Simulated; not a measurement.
# Bi2I2, PBE: a self-consistent calculation at fixed positions

Program: an electronic-structure code (development build), plane waves with its own PAW datasets. The cell is a known structure type with other elements put in, then strained and with its atoms displaced. It was generated, and needn't be a real material.

## Input

Lengths are in Å, energies in eV and positions fractional. Keys for the starting density, mixing and convergence are left out.

```yaml
crystal:
  lattice:
    - [4.755882, -0.10337, -0.036667]
    - [2.523678, -6.698424, 0.169231]
    - [0.04202, 0.152461, -5.416373]
  atoms:
    - { symbol: Bi, position: [0.399792, 0.213541, 0.743924] }
    - { symbol: Bi, position: [0.629514, 0.776783, 0.249001] }
    - { symbol: I, position: [0.124644, 0.737826, 0.75538] }
    - { symbol: I, position: [0.888043, 0.257511, 0.246506] }
kpoints:
  mp_grid: { grid: [4, 3, 4], shift: [0.0, 0.0, 0.0] }
magnetization:
  spin_polarized: false
scf:
  occupations: { method: fermi_dirac, width: 0.0127 }
  lower_state_search: "off"
hamiltonian:
  pseudopotentials: { kind: paw }
  xc: pbe
basis:
  ecutwfc: 420
```

## Result

- Free energy: -39817.7081 eV per cell, -9954.4270 eV per atom (its zero depends on the PAW datasets)
- Energy extrapolated to zero smearing: -39817.7059 eV per cell
- Valence electrons: 64
- k-points at the start of the run: 26
- Spin: not polarised

Electrons near each atom are the smooth valence density's integral over a sphere (radii in Å: Bi 1.40, I 1.40). The spheres may overlap, only waves up to 11 Å⁻¹ are summed, and the values aren't ionic charges.

| Atom | Electrons |
|---|---|
| Bi 1 | 12.57 |
| Bi 2 | 12.57 |
| I 3 | 14.96 |
| I 4 | 14.96 |

Long-wave Fourier components of the smooth valence density, as the integral over the cell of the density times exp(-iG·r), in electrons:

| h k l | d, Å | Re | Im |
|---|---|---|---|
| 0 1 0 | 6.634 | 3.21 | 0.12 |
| 0 0 1 | 5.409 | 0.39 | -0.01 |
| 1 1 0 | 4.538 | -0.65 | 0.65 |
| 1 0 0 | 4.412 | 3.15 | 0.71 |
| 0 1 -1 | 4.314 | 4.92 | 0.36 |
| 0 1 1 | 4.080 | -5.19 | 0.83 |
| 1 1 -1 | 3.482 | 29.1 | -1.28 |
| 1 0 1 | 3.479 | 27.8 | -1.57 |
| 1 1 1 | 3.472 | -27.7 | 0.95 |
| 1 0 -1 | 3.362 | -25.7 | 1.78 |
| 0 2 0 | 3.317 | -37.5 | -1.60 |
| 1 2 0 | 3.312 | -10.3 | -0.05 |
| 1 -1 0 | 3.168 | -7.02 | -0.19 |
| 0 2 -1 | 2.902 | -8.61 | -0.33 |

This state isn't known to be the ground state.
